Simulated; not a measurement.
# Mo4, LDA with spin-orbit coupling: a self-consistent calculation at fixed positions

Program: an electronic-structure code (development build), plane waves with its own PAW datasets. The cell is strained, with displaced atoms. It was generated, and needn't be a real material.

## Input

Lengths are in Å, energies in eV and positions fractional. Keys for the starting density, mixing and convergence are left out.

```yaml
crystal:
  lattice:
    - [-0.002529, 3.084722, 3.069402]
    - [4.63903, -1.550882, 1.539428]
    - [1.546226, 1.548177, -1.541781]
  atoms:
    - { symbol: Mo, position: [0.983483, 0.024078, 0.00153], spin: 2, spin_axis: [0.57766, 0.57839, -0.576] }
    - { symbol: Mo, position: [0.010519, 0.507566, 0.50428], spin: 2, spin_axis: [0.57766, 0.57839, -0.576] }
    - { symbol: Mo, position: [0.496669, 0.246386, 0.232386], spin: 2, spin_axis: [0.57766, 0.57839, -0.576] }
    - { symbol: Mo, position: [0.507459, 0.732713, 0.77151], spin: 2, spin_axis: [0.57766, 0.57839, -0.576] }
kpoints:
  mp_grid: { grid: [4, 4, 7], shift: [0.0, 0.5, 0.0] }
magnetization:
  noncollinear: true
  spin_orbit: true
scf:
  occupations: { method: fermi_dirac }
hamiltonian:
  pseudopotentials: { kind: paw_fr }
  xc: lda
basis:
  ecutwfc: 420
```

## Result

- Free energy: -19375.6912 eV per cell, -4843.9228 eV per atom (its zero depends on the PAW datasets)
- Energy extrapolated to zero smearing: -19375.6480 eV per cell
- Valence electrons: 56
- k-points at the start of the run: 112
- Spin: spinor wavefunctions, with every site's spin moment under 0.01 μB

Electrons near each atom are the smooth valence density's integral over a sphere (radii in Å: Mo 1.40). The spheres may overlap, only waves up to 11 Å⁻¹ are summed, and the values aren't ionic charges.

| Atom | Electrons |
|---|---|
| Mo 1 | 13.09 |
| Mo 2 | 13.10 |
| Mo 3 | 13.13 |
| Mo 4 | 13.06 |

Long-wave Fourier components of the smooth valence density, as its integral over the cell times exp(-iG·r), in electrons:

| h k l | d, Å | Re | Im |
|---|---|---|---|
| 0 1 0 | 5.049 | -1.08 | -1.22 |
| 1 0 0 | 4.352 | -0.06 | 0.66 |
| 1 -1 0 | 3.303 | 1.04 | 2.22 |
| 1 1 0 | 3.290 | 0.21 | 0.56 |
| 0 0 1 | 2.635 | 1.66 | 0.10 |
| 0 2 0 | 2.525 | -0.16 | -4.15 |
| 0 1 1 | 2.524 | -0.05 | -2.18 |
| 1 0 1 | 2.258 | -1.67 | 1.06 |
| 1 0 -1 | 2.250 | -0.98 | 0.80 |
| 1 -2 0 | 2.187 | 19.6 | 0.70 |
| 1 1 1 | 2.185 | 20.1 | -0.59 |
| 0 1 -1 | 2.185 | 20.0 | -0.04 |
| 1 -1 -1 | 2.182 | 19.9 | 0.69 |
| 1 2 0 | 2.180 | 19.8 | -0.61 |

This state isn't known to be the ground state.
